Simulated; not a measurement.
# Cl, r2SCAN: a self-consistent calculation at fixed positions

Program: an electronic-structure code (development build), plane waves with its own PAW datasets. The system is an isolated atom, molecule or cluster in a periodic box.

## Input

Lengths are in Å, energies in eV and positions fractional. Keys for the starting density, mixing and convergence are left out.

```yaml
crystal:
  lattice:
    - [9.386617, 0.0, 0.0]
    - [0.0, 9.137489, 0.0]
    - [0.0, 0.0, 9.481226]
  atoms:
    - { symbol: Cl, position: [0.009316, 0.539187, 0.88418] }
kpoints:
  mp_grid: { grid: [1, 1, 1], shift: [0.0, 0.0, 0.0] }
magnetization:
  spin_polarized: false
scf:
  occupations: { method: fermi_dirac }
  lower_state_search: "off"
hamiltonian:
  pseudopotentials: { kind: paw }
  xc: r2scan
basis:
  ecutwfc: 500
```

## Result

- Free energy: -1081.8344 eV per cell, -1081.8344 eV per atom (its zero depends on the PAW datasets)
- Energy extrapolated to zero smearing: -1081.6992 eV per cell
- Valence electrons: 7
- k-points at the start of the run: 1
- Spin: not polarised

Electrons near each atom are the smooth valence density's integral over a sphere (radii in Å: Cl 1.28). The spheres may overlap, only waves up to 11 Å⁻¹ are summed, and the values aren't ionic charges.

| Atom | Electrons |
|---|---|
| Cl 1 | 5.83 |

Long-wave Fourier components of the smooth valence density, as its integral over the cell times exp(-iG·r), in electrons:

| h k l | d, Å | Re | Im |
|---|---|---|---|
| 0 0 1 | 9.481 | 4.85 | 4.32 |
| 1 0 0 | 9.387 | 6.47 | -0.38 |
| 0 1 0 | 9.137 | -6.26 | 1.57 |
| 1 0 1 | 6.670 | 4.72 | 3.73 |
| 1 0 -1 | 6.670 | 4.25 | -4.26 |
| 0 1 1 | 6.579 | -5.31 | -2.78 |
| 0 1 -1 | 6.579 | -3.37 | 4.96 |
| 1 1 0 | 6.548 | -5.71 | 1.80 |
| 1 -1 0 | 6.548 | -5.88 | -1.12 |
| 1 1 1 | 5.388 | -5.07 | -2.28 |
| 1 1 -1 | 5.388 | -2.85 | 4.77 |
| 1 -1 1 | 5.388 | -3.39 | -4.41 |
| 1 -1 -1 | 5.388 | -4.77 | 2.86 |
| 0 0 2 | 4.741 | 0.60 | 5.17 |

This state isn't known to be the ground state.
